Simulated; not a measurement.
# P3Ag3Ge3, Hartree-Fock: a self-consistent calculation at fixed positions

Program: an electronic-structure code (development build), plane waves with its own PAW datasets. The cell is a known structure type with other elements put in, at an estimated volume. It was generated, and needn't be a real material.

## Input

Lengths are in Å, energies in eV and positions fractional. Keys for the starting density, mixing and convergence are left out.

```yaml
crystal:
  lattice:
    - [6.64889, 0.0, 0.0]
    - [-3.324445, 5.758109, 0.0]
    - [0.0, 0.0, 3.939314]
  atoms:
    - { symbol: P, position: [0.3333, 0.6667, 0.0] }
    - { symbol: P, position: [0.6667, 0.3333, 0.0] }
    - { symbol: Ag, position: [0.2505, 0.0, 0.0] }
    - { symbol: Ag, position: [0.7495, 0.7495, 0.0] }
    - { symbol: Ag, position: [0.0, 0.2505, 0.0] }
    - { symbol: Ge, position: [0.5871, 0.0, 0.5] }
    - { symbol: Ge, position: [0.4129, 0.4129, 0.5] }
    - { symbol: Ge, position: [0.0, 0.5871, 0.5] }
    - { symbol: P, position: [0.0, 0.0, 0.5] }
kpoints:
  mp_grid: { grid: [2, 2, 3], shift: [0, 0, 0] }
magnetization:
  spin_polarized: false
scf:
  occupations: { method: fermi_dirac }
hamiltonian:
  pseudopotentials: { kind: paw }
  xc: hf
total_charge: 2
basis:
  ecutwfc: 420
```

## Result

The hybrid ran on the mesh above. Its free energy and density were then corrected to a 3×3×5 mesh, by adding the change that a PBE run showed between the two meshes.

- Free energy: -37614.9662 eV per cell, -4179.4407 eV per atom (its zero depends on the PAW datasets)
- Valence electrons: 112
- k-points at the start of the run: 6
- Spin: not polarised

Electrons near each atom are the smooth valence density's integral over a sphere (radii in Å: P 1.39, Ag 1.40, Ge 1.40). The spheres may overlap, only waves up to 11 Å⁻¹ are summed, and the values aren't ionic charges.

| Atom | Electrons |
|---|---|
| P 1 | 4.38 |
| P 2 | 4.38 |
| Ag 3 | 18.26 |
| Ag 4 | 18.26 |
| Ag 5 | 18.26 |
| Ge 6 | 12.34 |
| Ge 7 | 12.34 |
| Ge 8 | 12.34 |
| P 9 | 4.48 |

Long-wave Fourier components of the smooth valence density, as its integral over the cell times exp(-iG·r), in electrons:

| h k l | d, Å | Re | Im |
|---|---|---|---|
| 0 1 0 | 5.758 | 7.98 | 0.01 |
| 1 0 0 | 5.758 | 7.98 | 0.01 |
| 1 -1 0 | 5.758 | 7.96 | 0.00 |
| 0 0 1 | 3.939 | 14.7 | 0.00 |
| 1 1 0 | 3.324 | -19.8 | -7.82 |
| 1 -2 0 | 3.324 | -19.7 | -7.81 |
| 2 -1 0 | 3.324 | -19.7 | 7.81 |
| 0 1 1 | 3.251 | 16.2 | 0.00 |
| 0 1 -1 | 3.251 | 16.2 | 0.00 |
| 1 0 1 | 3.251 | 16.2 | 0.00 |
| 1 0 -1 | 3.251 | 16.2 | 0.00 |
| 1 -1 1 | 3.251 | 16.3 | 0.00 |
| 1 -1 -1 | 3.251 | 16.3 | 0.00 |
| 0 2 0 | 2.879 | 5.49 | 0.00 |

This state isn't known to be the ground state.
